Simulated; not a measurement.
# PtNb, PBE: a self-consistent calculation at fixed positions

Program: an electronic-structure code (development build), plane waves with its own PAW datasets. The cell is a known structure type with other elements put in, at an estimated volume. It was generated, and needn't be a real material.

## Input

Lengths are in Å, energies in eV and positions fractional. Keys for the starting density, mixing and convergence are left out.

```yaml
crystal:
  lattice:
    - [3.311342, 0.0, 0.0]
    - [0.0, 3.311342, 0.0]
    - [0.0, 0.0, 3.311342]
  atoms:
    - { symbol: Pt, position: [0.0, 0.0, 0.0] }
    - { symbol: Nb, position: [0.5, 0.5, 0.5] }
kpoints:
  mp_grid: { grid: [5, 5, 5], shift: [0.0, 0.0, 0.0] }
magnetization:
  spin_polarized: false
scf:
  occupations: { method: fermi_dirac, width: 0.0724 }
  lower_state_search: "off"
hamiltonian:
  pseudopotentials: { kind: paw }
  xc: pbe
basis:
  ecutwfc: 420
```

## Result

- Free energy: -17075.7989 eV per cell, -8537.8995 eV per atom (its zero depends on the PAW datasets)
- Energy extrapolated to zero smearing: -17075.7671 eV per cell
- Valence electrons: 31
- k-points at the start of the run: 10
- Spin: not polarised

Electrons near each atom are the smooth valence density's integral over a sphere (radii in Å: Pt 1.40, Nb 1.40). The spheres may overlap, only waves up to 11 Å⁻¹ are summed, and the values aren't ionic charges.

| Atom | Electrons |
|---|---|
| Pt 1 | 17.03 |
| Nb 2 | 11.15 |

Long-wave Fourier components of the smooth valence density, as the integral over the cell of the density times exp(-iG·r), in electrons:

| h k l | d, Å | Re | Im |
|---|---|---|---|
| 0 0 1 | 3.311 | 4.39 | 0.00 |
| 0 1 0 | 3.311 | 4.39 | 0.00 |
| 1 0 0 | 3.311 | 4.39 | 0.00 |
| 0 1 1 | 2.341 | 12.9 | 0.00 |
| 0 1 -1 | 2.341 | 12.9 | 0.00 |
| 1 0 1 | 2.341 | 12.9 | 0.00 |
| 1 0 -1 | 2.341 | 12.9 | 0.00 |
| 1 1 0 | 2.341 | 12.9 | 0.00 |
| 1 -1 0 | 2.341 | 12.9 | 0.00 |
| 1 1 1 | 1.912 | 2.39 | 0.00 |
| 1 1 -1 | 1.912 | 2.39 | 0.00 |
| 1 -1 1 | 1.912 | 2.39 | 0.00 |
| 1 -1 -1 | 1.912 | 2.39 | 0.00 |
| 0 0 2 | 1.656 | 6.76 | 0.00 |

This state isn't known to be the ground state.
